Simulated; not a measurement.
# HoMn4Al8, a composed functional: a self-consistent calculation at fixed positions

Program: an electronic-structure code (development build), plane waves with its own PAW datasets. The cell is a known structure type with other elements put in, at an estimated volume. It was generated, and needn't be a real material.

## Input

Lengths are in Å, energies in eV and positions fractional. Keys for the starting density, mixing and convergence are left out.

```yaml
crystal:
  lattice:
    - [0.0, 0.0, 5.15635398]
    - [4.46767231, -4.46767231, 2.57817699]
    - [4.46767231, 4.46767231, -2.57817699]
  atoms:
    - { symbol: Ho, position: [0.0, 0.0, 0.0] }
    - { symbol: Mn, position: [0.5, 0.0, 0.5] }
    - { symbol: Mn, position: [0.5, 0.5, 0.0] }
    - { symbol: Mn, position: [0.0, 0.0, 0.5] }
    - { symbol: Mn, position: [0.0, 0.5, 0.0] }
    - { symbol: Al, position: [0.5, 0.781, 0.781] }
    - { symbol: Al, position: [0.281, 0.219, 0.781] }
    - { symbol: Al, position: [0.5, 0.219, 0.219] }
    - { symbol: Al, position: [0.719, 0.781, 0.219] }
    - { symbol: Al, position: [0.0, 0.3378, 0.3378] }
    - { symbol: Al, position: [0.3378, 0.6622, 0.3378] }
    - { symbol: Al, position: [0.0, 0.6622, 0.6622] }
    - { symbol: Al, position: [0.6622, 0.3378, 0.6622] }
kpoints:
  mp_grid: { grid: [4, 3, 3], shift: [0.5, 0.0, 0.0] }
magnetization:
  spin_polarized: false
scf:
  occupations: { method: fermi_dirac }
  lower_state_search: "off"
hamiltonian:
  pseudopotentials: { kind: paw }
  xc: { exchange: pbe, correlation: lyp }
basis:
  ecutwfc: 420
```

## Result

- Free energy: -31213.3089 eV per cell, -2401.0238 eV per atom (its zero depends on the PAW datasets)
- Energy extrapolated to zero smearing: -31212.8070 eV per cell
- Valence electrons: 105
- k-points at the start of the run: 12
- Spin: not polarised

Electrons near each atom are the smooth valence density's integral over a sphere (radii in Å: Ho 1.40, Mn 1.40, Al 1.40). The spheres may overlap, only waves up to 11 Å⁻¹ are summed, and the values aren't ionic charges.

| Atom | Electrons |
|---|---|
| Ho 1 | 19.00 |
| Mn 2 | 14.71 |
| Mn 3 | 14.71 |
| Mn 4 | 14.71 |
| Mn 5 | 14.71 |
| Al 6 | 2.32 |
| Al 7 | 2.33 |
| Al 8 | 2.32 |
| Al 9 | 2.33 |
| Al 10 | 2.18 |
| Al 11 | 2.18 |
| Al 12 | 2.18 |
| Al 13 | 2.18 |

Long-wave Fourier components of the smooth valence density, as its integral over the cell times exp(-iG·r), in electrons:

| h k l | d, Å | Re | Im |
|---|---|---|---|
| 0 0 1 | 6.318 | 15.9 | 0.00 |
| 0 1 0 | 6.318 | 15.9 | 0.00 |
| 0 1 1 | 4.468 | -31.9 | 0.00 |
| 0 1 -1 | 4.468 | -31.9 | 0.00 |
| 1 0 0 | 4.466 | 14.7 | 0.00 |
| 1 0 -1 | 4.466 | 14.7 | 0.00 |
| 1 1 0 | 4.466 | 14.7 | 0.00 |
| 1 1 -1 | 4.466 | 14.7 | 0.00 |
| 0 0 2 | 3.159 | 53.5 | 0.00 |
| 0 2 0 | 3.159 | 53.5 | 0.00 |
| 1 0 1 | 3.159 | 13.7 | 0.00 |
| 1 0 -2 | 3.159 | 13.7 | 0.00 |
| 1 1 1 | 3.159 | 13.7 | 0.00 |
| 1 1 -2 | 3.159 | 13.7 | 0.00 |

This state isn't known to be the ground state.
